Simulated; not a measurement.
# Ca2H2I2, a composed functional: a self-consistent calculation at fixed positions

Program: an electronic-structure code (development build), plane waves with its own PAW datasets. The cell matches entry 9009167 of the Crystallography Open Database, at 1.007 times its volume per atom.

## Input

Lengths are in Å, energies in eV and positions fractional. Keys for the starting density, mixing and convergence are left out.

```yaml
crystal:
  lattice:
    - [4.079971, 0.0, 0.0]
    - [0.0, 4.079971, 0.0]
    - [0.0, 0.0, 8.960702]
  atoms:
    - { symbol: Ca, position: [0.0, 0.5, 0.16] }
    - { symbol: Ca, position: [0.5, 0.0, 0.84] }
    - { symbol: H, position: [0.0, 0.0, 0.0] }
    - { symbol: H, position: [0.5, 0.5, 0.0] }
    - { symbol: I, position: [0.0, 0.5, 0.675] }
    - { symbol: I, position: [0.5, 0.0, 0.325] }
kpoints:
  mp_grid: { grid: [5, 5, 2], shift: [0.0, 0.0, 0.5] }
magnetization:
  spin_polarized: false
scf:
  occupations: { method: fermi_dirac }
  lower_state_search: "off"
hamiltonian:
  pseudopotentials: { kind: paw }
  xc:
    exchange: { pbe: { weight: 1.0, kappa: 0.886, mu: 0.2007 } }
    correlation: lda
basis:
  ecutwfc: 420
```

## Result

- Free energy: -18823.1130 eV per cell, -3137.1855 eV per atom (its zero depends on the PAW datasets)
- Energy extrapolated to zero smearing: -18823.1130 eV per cell
- Valence electrons: 56
- k-points at the start of the run: 6
- Spin: not polarised

Electrons near each atom are the smooth valence density's integral over a sphere (radii in Å: Ca 1.40, H 0.66, I 1.40). The spheres may overlap, only waves up to 11 Å⁻¹ are summed, and the values aren't ionic charges.

| Atom | Electrons |
|---|---|
| Ca 1 | 8.33 |
| Ca 2 | 8.33 |
| H 3 | 0.66 |
| H 4 | 0.66 |
| I 5 | 15.20 |
| I 6 | 15.20 |

Long-wave Fourier components of the smooth valence density, as its integral over the cell times exp(-iG·r), in electrons:

| h k l | d, Å | Re | Im |
|---|---|---|---|
| 0 0 1 | 8.961 | -2.68 | 0.00 |
| 0 0 2 | 4.480 | -19.7 | 0.00 |
| 0 1 1 | 3.713 | 0.00 | -10.4 |
| 0 1 -1 | 3.713 | 0.00 | 10.4 |
| 1 0 1 | 3.713 | 0.00 | 10.4 |
| 1 0 -1 | 3.713 | 0.00 | -10.4 |
| 0 1 2 | 3.017 | 0.00 | 26.7 |
| 0 1 -2 | 3.017 | 0.00 | -26.7 |
| 1 0 2 | 3.017 | 0.00 | -26.7 |
| 1 0 -2 | 3.017 | 0.00 | 26.7 |
| 0 0 3 | 2.987 | 10.4 | 0.00 |
| 1 1 0 | 2.885 | -28.8 | 0.00 |
| 1 -1 0 | 2.885 | -28.8 | 0.00 |
| 1 1 1 | 2.746 | 4.44 | 0.00 |

This state isn't known to be the ground state.
